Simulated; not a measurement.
# Dy2As4Cu2, PBE: a self-consistent calculation at fixed positions

Program: an electronic-structure code (development build), plane waves with its own PAW datasets. The cell is disordered. It was generated, and needn't be a real material.

## Input

Lengths are in Å, energies in eV and positions fractional. Keys for the starting density, mixing and convergence are left out.

```yaml
crystal:
  lattice:
    - [5.086424, -0.51544, -0.286432]
    - [0.012643, 6.146202, 0.259503]
    - [-0.335697, 0.592719, 5.038433]
  atoms:
    - { symbol: Dy, position: [0.051533, 0.694713, 0.763876] }
    - { symbol: Dy, position: [0.031711, 0.341342, 0.325495] }
    - { symbol: As, position: [0.811472, 0.903534, 0.257754] }
    - { symbol: As, position: [0.279542, 0.145565, 0.846156] }
    - { symbol: As, position: [0.549642, 0.588939, 0.062121] }
    - { symbol: As, position: [0.801877, 0.084534, 0.798024] }
    - { symbol: Cu, position: [0.384365, 0.981225, 0.397745] }
    - { symbol: Cu, position: [0.575453, 0.421231, 0.583628] }
kpoints:
  mp_grid: { grid: [4, 3, 4], shift: [0.5, 0.0, 0.5] }
magnetization:
  spin_polarized: false
scf:
  occupations: { method: fermi_dirac }
  lower_state_search: "off"
hamiltonian:
  pseudopotentials: { kind: paw }
  xc: pbe
basis:
  ecutwfc: 420
```

## Result

- Free energy: -53880.3598 eV per cell, -6735.0450 eV per atom (its zero depends on the PAW datasets)
- Energy extrapolated to zero smearing: -53879.6043 eV per cell
- Valence electrons: 138
- k-points at the start of the run: 24
- Spin: not polarised

Electrons near each atom are the smooth valence density's integral over a sphere (radii in Å: Dy 1.40, As 1.40, Cu 1.40). The spheres may overlap, only waves up to 11 Å⁻¹ are summed, and the values aren't ionic charges.

| Atom | Electrons |
|---|---|
| Dy 1 | 17.98 |
| Dy 2 | 17.99 |
| As 3 | 14.20 |
| As 4 | 14.17 |
| As 5 | 14.03 |
| As 6 | 14.26 |
| Cu 7 | 18.34 |
| Cu 8 | 18.53 |

Long-wave Fourier components of the smooth valence density, as its integral over the cell times exp(-iG·r), in electrons:

| h k l | d, Å | Re | Im |
|---|---|---|---|
| 0 1 0 | 6.054 | 5.98 | -7.22 |
| 1 0 0 | 5.058 | -1.87 | 3.21 |
| 0 0 1 | 4.985 | -12.4 | 5.18 |
| 0 1 1 | 4.159 | 2.13 | 5.82 |
| 1 -1 0 | 4.048 | 7.83 | -8.43 |
| 1 0 -1 | 3.782 | 3.05 | -0.10 |
| 1 1 0 | 3.735 | -1.76 | -2.83 |
| 0 1 -1 | 3.598 | -2.09 | 15.0 |
| 1 -1 -1 | 3.490 | -10.0 | 13.4 |
| 1 0 1 | 3.357 | 8.60 | 5.06 |
| 0 2 0 | 3.027 | 17.5 | 0.96 |
| 1 1 1 | 2.993 | -20.5 | 25.7 |
| 1 1 -1 | 2.985 | 25.4 | -14.7 |
| 1 -1 1 | 2.881 | 39.0 | 10.5 |

This state isn't known to be the ground state.
